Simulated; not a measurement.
# Rh4Sb4Zn2, r2SCAN: a self-consistent calculation at fixed positions

Program: an electronic-structure code (development build), plane waves with its own PAW datasets. The cell is a known structure type with other elements put in, then strained and with its atoms displaced. It was generated, and needn't be a real material.

## Input

Lengths are in Å, energies in eV and positions fractional. Keys for the starting density, mixing and convergence are left out.

```yaml
crystal:
  lattice:
    - [0.185728, -0.018628, 6.174494]
    - [6.283502, -3.348313, 3.285449]
    - [6.07454, 3.302656, -2.908294]
  atoms:
    - { symbol: Rh, position: [0.353379, 0.04099, 0.698194] }
    - { symbol: Rh, position: [0.659135, 0.964456, 0.337314] }
    - { symbol: Rh, position: [0.227597, 0.668295, 0.056266] }
    - { symbol: Rh, position: [0.805933, 0.279785, 0.972516] }
    - { symbol: Sb, position: [0.340924, 0.739691, 0.469703] }
    - { symbol: Sb, position: [0.751387, 0.157756, 0.613188] }
    - { symbol: Sb, position: [0.223541, 0.402618, 0.819525] }
    - { symbol: Sb, position: [0.799091, 0.591712, 0.181263] }
    - { symbol: Zn, position: [0.260355, 0.496391, 0.536987] }
    - { symbol: Zn, position: [0.765884, 0.502654, 0.510393] }
kpoints:
  mp_grid: { grid: [4, 3, 3], shift: [0.0, 0.5, 0.0] }
magnetization:
  spin_polarized: false
scf:
  occupations: { method: fermi_dirac }
  lower_state_search: "off"
hamiltonian:
  pseudopotentials: { kind: paw }
  xc: r2scan
basis:
  ecutwfc: 500
```

## Result

- Free energy: -58297.6588 eV per cell, -5829.7659 eV per atom (its zero depends on the PAW datasets)
- Energy extrapolated to zero smearing: -58297.4917 eV per cell
- Valence electrons: 152
- k-points at the start of the run: 19
- Spin: not polarised

Electrons near each atom are the smooth valence density's integral over a sphere (radii in Å: Rh 1.40, Sb 1.40, Zn 1.40). The spheres may overlap, only waves up to 11 Å⁻¹ are summed, and the values aren't ionic charges.

| Atom | Electrons |
|---|---|
| Rh 1 | 15.79 |
| Rh 2 | 15.78 |
| Rh 3 | 15.78 |
| Rh 4 | 15.81 |
| Sb 5 | 13.34 |
| Sb 6 | 12.98 |
| Sb 7 | 13.26 |
| Sb 8 | 13.01 |
| Zn 9 | 12.16 |
| Zn 10 | 11.78 |

Long-wave Fourier components of the smooth valence density, as its integral over the cell times exp(-iG·r), in electrons:

| h k l | d, Å | Re | Im |
|---|---|---|---|
| 0 1 1 | 6.170 | 21.9 | -2.22 |
| 0 1 0 | 5.859 | -17.4 | -0.53 |
| 0 0 1 | 5.825 | -16.3 | 7.84 |
| 1 1 0 | 5.654 | 4.48 | 4.42 |
| 1 0 -1 | 5.387 | -5.26 | -0.56 |
| 1 1 -1 | 4.528 | 7.25 | -1.57 |
| 1 0 0 | 4.503 | -9.48 | 1.32 |
| 1 2 0 | 3.740 | -6.46 | 1.57 |
| 1 1 1 | 3.708 | 6.15 | 1.35 |
| 1 -1 -1 | 3.571 | -2.17 | -5.13 |
| 1 0 -2 | 3.568 | 7.96 | 3.35 |
| 1 2 1 | 3.522 | 8.48 | -6.71 |
| 0 2 1 | 3.507 | -33.3 | 4.44 |
| 0 1 2 | 3.485 | -24.2 | 12.4 |

This state isn't known to be the ground state.
